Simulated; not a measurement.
# Mo4N2, r2SCAN with spin-orbit coupling: a self-consistent calculation at fixed positions

Program: an electronic-structure code (development build), plane waves with its own PAW datasets. The cell is strained, with displaced atoms. It was generated, and needn't be a real material.

## Input

Lengths are in Å, energies in eV and positions fractional. Keys for the starting density, mixing and convergence are left out.

```yaml
crystal:
  lattice:
    - [0.004059, 4.117427, 0.000351]
    - [4.128776, 0.004059, 0.001472]
    - [2.065015, 2.060409, -3.942927]
  atoms:
    - { symbol: Mo, position: [0.256877, 0.23209, 0.502521], spin: 2, spin_axis: [0.42103, 0.42009, -0.80391] }
    - { symbol: Mo, position: [0.005161, 0.526503, 0.981625], spin: 2, spin_axis: [0.42103, 0.42009, -0.80391] }
    - { symbol: Mo, position: [0.490035, 0.994085, 0.009693], spin: 2, spin_axis: [0.42103, 0.42009, -0.80391] }
    - { symbol: Mo, position: [0.737846, 0.725348, 0.511933], spin: 2, spin_axis: [0.42103, 0.42009, -0.80391] }
    - { symbol: "N", position: [0.012037, 0.973523, 0.007323] }
    - { symbol: "N", position: [0.761563, 0.236331, 0.508249] }
kpoints:
  mp_grid: { grid: [5, 5, 5], shift: [0.5, 0.5, 0.5] }
magnetization:
  noncollinear: true
  spin_orbit: true
scf:
  occupations: { method: fermi_dirac }
hamiltonian:
  pseudopotentials: { kind: paw_fr }
  xc: r2scan
basis:
  ecutwfc: 500
```

## Result

- Free energy: -20618.0288 eV per cell, -3436.3381 eV per atom (its zero depends on the PAW datasets)
- Energy extrapolated to zero smearing: -20617.9696 eV per cell
- Valence electrons: 66
- k-points at the start of the run: 125
- Spin: spinor wavefunctions, with every site's spin moment under 0.01 μB

Electrons near each atom are the smooth valence density's integral over a sphere (radii in Å: Mo 1.40, N 1.02). The spheres may overlap, only waves up to 11 Å⁻¹ are summed, and the values aren't ionic charges.

| Atom | Electrons |
|---|---|
| Mo 1 | 13.33 |
| Mo 2 | 13.34 |
| Mo 3 | 13.36 |
| Mo 4 | 13.32 |
| N 5 | 5.48 |
| N 6 | 5.39 |

Long-wave Fourier components of the smooth valence density, as its integral over the cell times exp(-iG·r), in electrons:

| h k l | d, Å | Re | Im |
|---|---|---|---|
| 0 0 1 | 3.944 | -0.05 | 1.47 |
| 0 1 0 | 3.659 | 3.69 | -1.19 |
| 0 1 1 | 3.657 | 3.38 | 4.38 |
| 1 0 0 | 3.650 | 2.85 | 2.47 |
| 1 0 1 | 3.650 | 3.71 | -3.38 |
| 1 1 1 | 2.918 | -0.08 | 2.21 |
| 1 -1 0 | 2.913 | -0.10 | -3.26 |
| 1 1 0 | 2.347 | -17.0 | -0.85 |
| 1 1 2 | 2.345 | -17.3 | -0.98 |
| 1 -1 1 | 2.343 | -17.1 | -0.73 |
| 1 -1 -1 | 2.342 | -17.2 | -0.62 |
| 0 1 -1 | 2.218 | 2.69 | 4.97 |
| 0 1 2 | 2.217 | 2.68 | -2.89 |
| 1 0 -1 | 2.216 | 3.18 | -3.79 |

This state isn't known to be the ground state.
